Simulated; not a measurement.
# Bi2Hg3Cl7Se2, a composed functional: a self-consistent calculation at fixed positions

Program: an electronic-structure code (development build), plane waves with its own PAW datasets. The cell is a crystal's, with a point defect. It was generated, and needn't be a real material.

## Input

Lengths are in Å, energies in eV and positions fractional. Keys for the starting density, mixing and convergence are left out.

```yaml
crystal:
  lattice:
    - [0.039406, 7.424692, -0.001396]
    - [6.488545, -3.677821, 0.016999]
    - [4.156718, 0.023726, -8.412525]
  atoms:
    - { symbol: Bi, position: [0.133672, 0.260248, 0.559506] }
    - { symbol: Bi, position: [0.851926, 0.712425, 0.425766] }
    - { symbol: Hg, position: [0.482605, 0.492296, 0.989945] }
    - { symbol: Hg, position: [0.019703, 0.542817, 0.991293] }
    - { symbol: Hg, position: [0.443746, 0.964126, 0.021432] }
    - { symbol: Cl, position: [0.217439, 0.001022, 0.506024] }
    - { symbol: Cl, position: [0.46407, 0.372237, 0.718626] }
    - { symbol: Cl, position: [0.064713, 0.601689, 0.306676] }
    - { symbol: Cl, position: [0.572802, 0.661174, 0.251588] }
    - { symbol: Cl, position: [0.952945, 0.41925, 0.703695] }
    - { symbol: Cl, position: [0.922781, 0.863202, 0.866555] }
    - { symbol: Cl, position: [0.058702, 0.102903, 0.147529] }
    - { symbol: Se, position: [0.632656, 0.25667, 0.117063] }
    - { symbol: Se, position: [0.391355, 0.763436, 0.84494] }
kpoints:
  mp_grid: { grid: [3, 3, 2], shift: [0.5, 0.5, 0.5] }
magnetization:
  spin_polarized: false
scf:
  occupations: { method: gaussian, width: 0.0741 }
  lower_state_search: "off"
hamiltonian:
  pseudopotentials: { kind: paw }
  xc: { exchange: r2scan, correlation: pbe }
basis:
  ecutwfc: 500
```

## Result

- Free energy: -84846.3174 eV per cell, -6060.4512 eV per atom (its zero depends on the PAW datasets)
- Energy extrapolated to zero smearing: -84846.3051 eV per cell
- Valence electrons: 171
- k-points at the start of the run: 9
- Spin: not polarised

Electrons near each atom are the smooth valence density's integral over a sphere (radii in Å: Bi 1.40, Hg 1.40, Cl 1.28, Se 1.40). The spheres may overlap, only waves up to 11 Å⁻¹ are summed, and the values aren't ionic charges.

| Atom | Electrons |
|---|---|
| Bi 1 | 12.52 |
| Bi 2 | 12.49 |
| Hg 3 | 18.66 |
| Hg 4 | 18.60 |
| Hg 5 | 18.55 |
| Cl 6 | 6.27 |
| Cl 7 | 6.20 |
| Cl 8 | 6.26 |
| Cl 9 | 6.23 |
| Cl 10 | 6.22 |
| Cl 11 | 6.23 |
| Cl 12 | 6.21 |
| Se 13 | 15.20 |
| Se 14 | 15.21 |

Long-wave Fourier components of the smooth valence density, as its integral over the cell times exp(-iG·r), in electrons:

| h k l | d, Å | Re | Im |
|---|---|---|---|
| 0 0 1 | 8.423 | 47.2 | 0.93 |
| 1 0 0 | 6.293 | -9.60 | -12.5 |
| 0 1 1 | 6.264 | -12.6 | 3.03 |
| 1 -1 0 | 6.240 | -9.92 | -10.8 |
| 0 1 0 | 5.842 | -22.6 | 9.40 |
| 1 0 1 | 5.737 | -21.8 | -1.85 |
| 1 -1 -1 | 5.695 | -20.2 | 1.01 |
| 1 0 -1 | 4.549 | -53.4 | 0.60 |
| 1 -1 1 | 4.530 | -47.9 | 0.52 |
| 0 1 2 | 4.479 | -54.0 | -9.21 |
| 0 0 2 | 4.212 | 41.1 | -1.65 |
| 0 1 -1 | 4.039 | -5.85 | 9.54 |
| 1 0 2 | 3.962 | 0.05 | -5.73 |
| 1 -1 -2 | 3.947 | -0.22 | -14.8 |

This state isn't known to be the ground state.
